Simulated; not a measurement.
# Gd2Cu2Ga6, PBE: a self-consistent calculation at fixed positions

Program: an electronic-structure code (development build), plane waves with its own PAW datasets. The cell is strained, with displaced atoms. It was generated, and needn't be a real material.

## Input

Lengths are in Å, energies in eV and positions fractional. Keys for the starting density, mixing and convergence are left out.

```yaml
crystal:
  lattice:
    - [0.023224, 8.129025, 0.021672]
    - [4.078522, 0.011612, -0.025434]
    - [2.077585, 2.024208, -5.160006]
  atoms:
    - { symbol: Gd, position: [0.091037, 0.120562, 0.760828] }
    - { symbol: Gd, position: [0.541472, 0.092826, 0.783868] }
    - { symbol: Cu, position: [0.260134, 0.517251, 0.958649] }
    - { symbol: Cu, position: [0.766865, 0.545769, 0.980723] }
    - { symbol: Ga, position: [0.436542, 0.365351, 0.270591] }
    - { symbol: Ga, position: [0.923588, 0.425405, 0.283082] }
    - { symbol: Ga, position: [0.181172, 0.862331, 0.256469] }
    - { symbol: Ga, position: [0.680113, 0.884976, 0.264919] }
    - { symbol: Ga, position: [0.350669, 0.763273, 0.520464] }
    - { symbol: Ga, position: [0.868274, 0.712651, 0.532602] }
kpoints:
  mp_grid: { grid: [3, 5, 4], shift: [0.5, 0.0, 0.0] }
magnetization:
  spin_polarized: false
scf:
  occupations: { method: fermi_dirac }
  lower_state_search: "off"
hamiltonian:
  pseudopotentials: { kind: paw }
  xc: pbe
basis:
  ecutwfc: 420
```

## Result

- Free energy: -54601.6801 eV per cell, -5460.1680 eV per atom (its zero depends on the PAW datasets)
- Energy extrapolated to zero smearing: -54600.8121 eV per cell
- Valence electrons: 152
- k-points at the start of the run: 31
- Spin: not polarised

Electrons near each atom are the smooth valence density's integral over a sphere (radii in Å: Gd 1.40, Cu 1.40, Ga 1.40). The spheres may overlap, only waves up to 11 Å⁻¹ are summed, and the values aren't ionic charges.

| Atom | Electrons |
|---|---|
| Gd 1 | 15.87 |
| Gd 2 | 15.88 |
| Cu 3 | 18.86 |
| Cu 4 | 18.79 |
| Ga 5 | 12.32 |
| Ga 6 | 12.41 |
| Ga 7 | 12.37 |
| Ga 8 | 12.27 |
| Ga 9 | 12.67 |
| Ga 10 | 12.57 |

Long-wave Fourier components of the smooth valence density, as its integral over the cell times exp(-iG·r), in electrons:

| h k l | d, Å | Re | Im |
|---|---|---|---|
| 1 0 0 | 7.576 | -0.72 | -4.68 |
| 1 0 1 | 5.233 | 4.02 | 0.17 |
| 0 0 1 | 5.152 | 10.3 | -5.58 |
| 0 1 1 | 3.808 | -11.1 | -0.33 |
| 2 0 0 | 3.788 | -19.6 | 7.76 |
| 0 1 0 | 3.776 | -14.8 | 13.2 |
| 2 0 1 | 3.774 | -12.5 | -8.53 |
| 1 0 -1 | 3.684 | -8.17 | 0.67 |
| 1 1 1 | 3.603 | 0.66 | -0.21 |
| 1 -1 0 | 3.573 | -2.75 | -8.33 |
| 1 -1 -1 | 3.232 | 7.59 | -0.85 |
| 1 1 0 | 3.214 | -11.1 | -0.71 |
| 2 1 1 | 2.887 | 29.4 | -1.40 |
| 2 -1 0 | 2.871 | 30.5 | -5.50 |

This state isn't known to be the ground state.
